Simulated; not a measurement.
# Bi2I2, r2SCAN: a self-consistent calculation at fixed positions

Program: an electronic-structure code (development build), plane waves with its own PAW datasets. The cell is a known structure type with other elements put in, then strained and with its atoms displaced. It was generated, and needn't be a real material.

## Input

Lengths are in Å, energies in eV and positions fractional. Keys for the starting density, mixing and convergence are left out.

```yaml
crystal:
  lattice:
    - [4.774628, 0.021086, 0.175918]
    - [2.359023, -6.553858, 0.256944]
    - [-0.18131, 0.129809, -5.138145]
  atoms:
    - { symbol: Bi, position: [0.379927, 0.201056, 0.748374] }
    - { symbol: Bi, position: [0.59682, 0.785178, 0.250452] }
    - { symbol: I, position: [0.123636, 0.719681, 0.73861] }
    - { symbol: I, position: [0.831509, 0.286477, 0.253025] }
kpoints:
  mp_grid: { grid: [4, 3, 4], shift: [0.5, 0.0, 0.0] }
magnetization:
  spin_polarized: false
scf:
  occupations: { method: fermi_dirac, width: 0.0193 }
  lower_state_search: "off"
hamiltonian:
  pseudopotentials: { kind: paw }
  xc: r2scan
basis:
  ecutwfc: 500
```

## Result

- Free energy: -39877.1387 eV per cell, -9969.2847 eV per atom (its zero depends on the PAW datasets)
- Energy extrapolated to zero smearing: -39877.1368 eV per cell
- Valence electrons: 64
- k-points at the start of the run: 24
- Spin: not polarised

Electrons near each atom are the smooth valence density's integral over a sphere (radii in Å: Bi 1.40, I 1.40). The spheres may overlap, only waves up to 11 Å⁻¹ are summed, and the values aren't ionic charges.

| Atom | Electrons |
|---|---|
| Bi 1 | 12.59 |
| Bi 2 | 12.59 |
| I 3 | 15.00 |
| I 4 | 15.01 |

Long-wave Fourier components of the smooth valence density, as the integral over the cell of the density times exp(-iG·r), in electrons:

| h k l | d, Å | Re | Im |
|---|---|---|---|
| 0 1 0 | 6.558 | 0.44 | 0.41 |
| 0 0 1 | 5.123 | -1.42 | -0.02 |
| 1 0 0 | 4.495 | -1.01 | 1.00 |
| 1 1 0 | 4.462 | -0.52 | 0.04 |
| 0 1 -1 | 4.142 | 5.06 | -1.92 |
| 0 1 1 | 3.940 | -4.69 | 0.73 |
| 1 1 -1 | 3.517 | 27.2 | 2.78 |
| 1 0 -1 | 3.467 | -29.6 | -2.90 |
| 1 0 1 | 3.297 | 27.4 | 3.62 |
| 0 2 0 | 3.279 | -34.4 | -0.49 |
| 1 -1 0 | 3.240 | -12.4 | -2.90 |
| 1 1 1 | 3.231 | -26.5 | -3.67 |
| 1 2 0 | 3.203 | -12.8 | -0.98 |
| 0 2 -1 | 2.829 | -14.2 | -0.17 |

This state isn't known to be the ground state.
